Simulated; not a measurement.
# BaTiO3, a composed functional: a self-consistent calculation at fixed positions

Program: an electronic-structure code (development build), plane waves with its own PAW datasets. The cell matches entry 9014743 of the Crystallography Open Database, at 1.007 times its volume per atom.

## Input

Lengths are in Å, energies in eV and positions fractional. Keys for the starting density, mixing and convergence are left out.

```yaml
crystal:
  lattice:
    - [4.01278107, 0.0, 0.0]
    - [0.0112758, 4.01276103, 0.0]
    - [0.0112758, 0.01124573, 4.012751]
  atoms:
    - { symbol: Ba, position: [0.0, 0.0, 0.0] }
    - { symbol: Ti, position: [0.4872, 0.4872, 0.4872], spin: 1.0 }
    - { symbol: O, position: [0.5109, 0.5109, 0.0193] }
    - { symbol: O, position: [0.0193, 0.5109, 0.5109] }
    - { symbol: O, position: [0.5109, 0.0193, 0.5109] }
kpoints:
  mp_grid: { grid: [3, 3, 3], shift: [0, 0, 0] }
magnetization:
  spin_polarized: true
scf:
  occupations: { method: fermi_dirac }
hamiltonian:
  pseudopotentials: { kind: paw }
  xc:
    exchange: pbe
    correlation: pbe
    exx: [{ coeff: 0.254, omega: 0.559 }, { coeff: 0.083 }]
basis:
  ecutwfc: 420
```

## Result

The hybrid ran on the mesh above. Its free energy and density were then corrected to a 5×5×5 mesh, by adding the change that a PBE run showed between the two meshes.

- Free energy: -10163.0841 eV per cell, -2032.6168 eV per atom (its zero depends on the PAW datasets)
- Valence electrons: 40
- k-points at the start of the run: 6
- Spin: collinear, with every site's spin moment under 0.01 μB

Electrons near each atom are the smooth valence density's integral over a sphere (radii in Å: Ba 1.40, Ti 1.40, O 0.95). The spheres may overlap, only waves up to 11 Å⁻¹ are summed, and the values aren't ionic charges.

| Atom | Electrons |
|---|---|
| Ba 1 | 7.43 |
| Ti 2 | 11.80 |
| O 3 | 5.75 |
| O 4 | 5.75 |
| O 5 | 5.75 |

Long-wave Fourier components of the smooth valence density, as its integral over the cell times exp(-iG·r), in electrons:

| h k l | d, Å | Re | Im |
|---|---|---|---|
| 0 0 1 | 4.013 | -8.49 | -0.63 |
| 0 1 0 | 4.013 | -8.49 | -0.63 |
| 1 0 0 | 4.013 | -8.49 | -0.63 |
| 0 1 1 | 2.841 | 5.52 | 2.20 |
| 1 0 1 | 2.841 | 5.52 | 2.20 |
| 1 1 0 | 2.841 | 5.52 | 2.20 |
| 0 1 -1 | 2.833 | 5.47 | 0.00 |
| 1 0 -1 | 2.833 | 5.47 | 0.00 |
| 1 -1 0 | 2.833 | 5.47 | 0.00 |
| 1 1 1 | 2.323 | 6.99 | -4.24 |
| 1 1 -1 | 2.315 | 7.12 | -1.42 |
| 1 -1 1 | 2.315 | 7.12 | -1.42 |
| 1 -1 -1 | 2.315 | 7.12 | 1.42 |
| 0 0 2 | 2.006 | 14.7 | -0.84 |

This state isn't known to be the ground state.
